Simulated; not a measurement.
# YCu2Al, a composed functional: a self-consistent calculation at fixed positions

Program: an electronic-structure code (development build), plane waves with its own PAW datasets. The cell is a known structure type with other elements put in, then strained and with its atoms displaced. It was generated, and needn't be a real material.

## Input

Lengths are in Å, energies in eV and positions fractional. Keys for the starting density, mixing and convergence are left out.

```yaml
crystal:
  lattice:
    - [0.00698, 3.224625, 3.241782]
    - [3.22372, 0.02081, 3.227952]
    - [3.226441, 3.213517, 0.018089]
  atoms:
    - { symbol: "Y", position: [0.531703, 0.554482, 0.455326] }
    - { symbol: Cu, position: [0.219528, 0.255631, 0.307831], spin: 1.0 }
    - { symbol: Cu, position: [0.823641, 0.705788, 0.758219], spin: 1.0 }
    - { symbol: Al, position: [0.980684, 0.971308, 0.035657] }
kpoints:
  mp_grid: { grid: [3, 3, 3], shift: [0, 0, 0] }
magnetization:
  spin_polarized: true
scf:
  occupations: { method: fermi_dirac }
hamiltonian:
  pseudopotentials: { kind: paw }
  xc:
    exchange: pbe
    correlation: pbe
    exx: { coeff: 0.302, omega: 0.103 }
basis:
  ecutwfc: 420
```

## Result

The hybrid ran on the mesh above. Its free energy and density were then corrected to a 5×5×5 mesh, by adding the change that a PBE run showed between the two meshes.

- Free energy: -17638.3760 eV per cell, -4409.5940 eV per atom (its zero depends on the PAW datasets)
- Valence electrons: 52
- k-points at the start of the run: 14
- Spin: collinear, with every site's spin moment under 0.01 μB

Electrons near each atom are the smooth valence density's integral over a sphere (radii in Å: Y 1.40, Cu 1.40, Al 1.40). The spheres may overlap, only waves up to 11 Å⁻¹ are summed, and the values aren't ionic charges.

| Atom | Electrons |
|---|---|
| Y 1 | 9.09 |
| Cu 2 | 18.63 |
| Cu 3 | 18.62 |
| Al 4 | 2.13 |

Long-wave Fourier components of the smooth valence density, as its integral over the cell times exp(-iG·r), in electrons:

| h k l | d, Å | Re | Im |
|---|---|---|---|
| 1 1 1 | 3.734 | -5.72 | 1.89 |
| 1 0 0 | 3.724 | 4.79 | 0.05 |
| 0 0 1 | 3.706 | -10.1 | -1.04 |
| 0 1 0 | 3.702 | -10.0 | 1.78 |
| 1 1 0 | 3.226 | -24.3 | -2.28 |
| 0 1 1 | 3.222 | -22.3 | 2.10 |
| 1 0 1 | 3.208 | -21.7 | 10.4 |
| 2 1 1 | 2.286 | 25.3 | -9.83 |
| 1 2 1 | 2.281 | 27.6 | -4.51 |
| 1 0 -1 | 2.278 | 25.3 | -0.01 |
| 1 1 2 | 2.277 | 26.1 | -10.3 |
| 1 -1 0 | 2.270 | 24.9 | -5.15 |
| 0 1 -1 | 2.264 | 26.4 | 6.01 |
| 2 2 1 | 1.950 | 1.97 | 0.95 |

This state isn't known to be the ground state.
